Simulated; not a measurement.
# Pb2SrAl2, HSE06: a self-consistent calculation at fixed positions

Program: an electronic-structure code (development build), plane waves with its own PAW datasets. The cell is strained, with displaced atoms. It was generated, and needn't be a real material.

## Input

Lengths are in Å, energies in eV and positions fractional. Keys for the starting density, mixing and convergence are left out.

```yaml
crystal:
  lattice:
    - [0.133108, 4.487235, 0.093301]
    - [4.746399, 0.133108, 0.011664]
    - [2.425121, 2.193127, -5.667681]
  atoms:
    - { symbol: Pb, position: [0.364178, 0.272196, 0.297609] }
    - { symbol: Pb, position: [0.606654, 0.689417, 0.734956] }
    - { symbol: Sr, position: [0.949411, 0.968336, 0.017409] }
    - { symbol: Al, position: [0.727694, 0.317863, 0.466296] }
    - { symbol: Al, position: [0.149392, 0.646689, 0.551767] }
kpoints:
  mp_grid: { grid: [3, 3, 2], shift: [0, 0, 0] }
magnetization:
  spin_polarized: false
scf:
  occupations: { method: fermi_dirac }
hamiltonian:
  pseudopotentials: { kind: paw }
  xc: hse06
basis:
  ecutwfc: 420
```

## Result

The hybrid ran on the mesh above. Its free energy and density were then corrected to a 4×4×3 mesh, by adding the change that a PBE run showed between the two meshes.

- Free energy: -28441.2206 eV per cell, -5688.2441 eV per atom (its zero depends on the PAW datasets)
- Valence electrons: 44
- k-points at the start of the run: 10
- Spin: not polarised

Electrons near each atom are the smooth valence density's integral over a sphere (radii in Å: Pb 1.40, Sr 1.40, Al 1.40). The spheres may overlap, only waves up to 11 Å⁻¹ are summed, and the values aren't ionic charges.

| Atom | Electrons |
|---|---|
| Pb 1 | 12.40 |
| Pb 2 | 12.37 |
| Sr 3 | 8.02 |
| Al 4 | 2.36 |
| Al 5 | 2.29 |

Long-wave Fourier components of the smooth valence density, as its integral over the cell times exp(-iG·r), in electrons:

| h k l | d, Å | Re | Im |
|---|---|---|---|
| 0 0 1 | 5.716 | -0.63 | -0.16 |
| 0 1 0 | 4.384 | -0.27 | 0.51 |
| 0 1 1 | 4.374 | -11.0 | 0.29 |
| 1 0 0 | 4.230 | -7.77 | 0.91 |
| 1 0 1 | 4.113 | -4.39 | 1.41 |
| 1 1 1 | 3.353 | 19.5 | 3.23 |
| 1 -1 0 | 3.166 | 17.2 | -0.16 |
| 0 1 -1 | 2.975 | 19.5 | 4.77 |
| 0 1 2 | 2.966 | 13.5 | -0.86 |
| 1 0 -1 | 2.963 | 15.6 | 3.98 |
| 1 1 0 | 2.935 | -2.49 | 1.04 |
| 0 0 2 | 2.858 | -8.16 | 1.70 |
| 1 1 2 | 2.852 | 6.32 | 1.60 |
| 1 0 2 | 2.845 | 17.2 | -1.15 |

This state isn't known to be the ground state.
